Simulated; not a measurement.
# Se4Yb2Na2, PBE: a self-consistent calculation at fixed positions

Program: an electronic-structure code (development build), plane waves with its own PAW datasets. The cell is a known structure type with other elements put in, at an estimated volume. It was generated, and needn't be a real material.

## Input

Lengths are in Å, energies in eV and positions fractional. Keys for the starting density, mixing and convergence are left out.

```yaml
crystal:
  lattice:
    - [2.045484, 1.180961, 6.975225]
    - [6.136452, -1.180961, -6.975225]
    - [2.045484, -3.542883, 0.0]
  atoms:
    - { symbol: Se, position: [0.02, 0.24, 0.26] }
    - { symbol: Se, position: [0.52, 0.74, 0.26] }
    - { symbol: Se, position: [0.48, 0.26, 0.74] }
    - { symbol: Se, position: [0.98, 0.76, 0.74] }
    - { symbol: Yb, position: [0.0, 0.0, 0.0], spin: 1.0 }
    - { symbol: Yb, position: [0.5, 0.5, 0.0], spin: 1.0 }
    - { symbol: Na, position: [0.0, 0.5, 0.5] }
    - { symbol: Na, position: [0.5, 0.0, 0.5] }
kpoints:
  mp_grid: { grid: [3, 3, 5], shift: [0.5, 0.5, 0.5] }
magnetization:
  spin_polarized: true
scf:
  occupations: { method: gaussian, width: 0.0622 }
hamiltonian:
  pseudopotentials: { kind: paw }
  xc: pbe
basis:
  ecutwfc: 420
```

## Result

- Free energy: -52450.7470 eV per cell, -6556.3434 eV per atom (its zero depends on the PAW datasets)
- Energy extrapolated to zero smearing: -52450.7376 eV per cell
- Valence electrons: 130
- k-points at the start of the run: 23
- Spin: collinear
- Total spin moment of the cell: about 1.2 μB

Electrons near each atom are the smooth valence density's integral over a sphere (radii in Å: Se 1.40, Yb 1.40, Na 1.40). The spheres may overlap, only waves up to 11 Å⁻¹ are summed, and the values aren't ionic charges. The spin moments are the program's own, from other spheres that don't overlap.

| Atom | Electrons | Spin moment, μB |
|---|---|---|
| Se 1 | 15.09 | 0.06 |
| Se 2 | 15.09 | 0.06 |
| Se 3 | 15.09 | 0.06 |
| Se 4 | 15.09 | 0.06 |
| Yb 5 | 22.01 | 0.41 |
| Yb 6 | 22.01 | 0.41 |
| Na 7 | 8.23 | 0.00 |
| Na 8 | 8.23 | 0.00 |

Long-wave Fourier components of the smooth valence density, as its integral over the cell times exp(-iG·r), in electrons:

| h k l | d, Å | Re | Im |
|---|---|---|---|
| 1 -1 0 | 6.975 | 38.4 | 0.00 |
| 0 0 1 | 3.493 | 18.4 | 0.00 |
| 0 2 1 | 3.493 | 18.4 | 0.00 |
| 1 1 0 | 3.493 | 18.4 | 0.00 |
| 2 -2 0 | 3.488 | 5.05 | 0.00 |
| 1 1 1 | 3.356 | 2.19 | 0.00 |
| 1 -1 -1 | 3.356 | 2.17 | 0.00 |
| 0 2 0 | 3.356 | 2.18 | 0.00 |
| 1 -1 1 | 2.933 | 87.2 | 0.00 |
| 1 -3 -1 | 2.933 | 87.2 | 0.00 |
| 2 0 0 | 2.933 | 87.2 | 0.00 |
| 2 0 1 | 2.704 | 5.38 | 0.00 |
| 2 -2 -1 | 2.704 | 5.38 | 0.00 |
| 1 -3 0 | 2.704 | 5.38 | 0.00 |

This state isn't known to be the ground state.
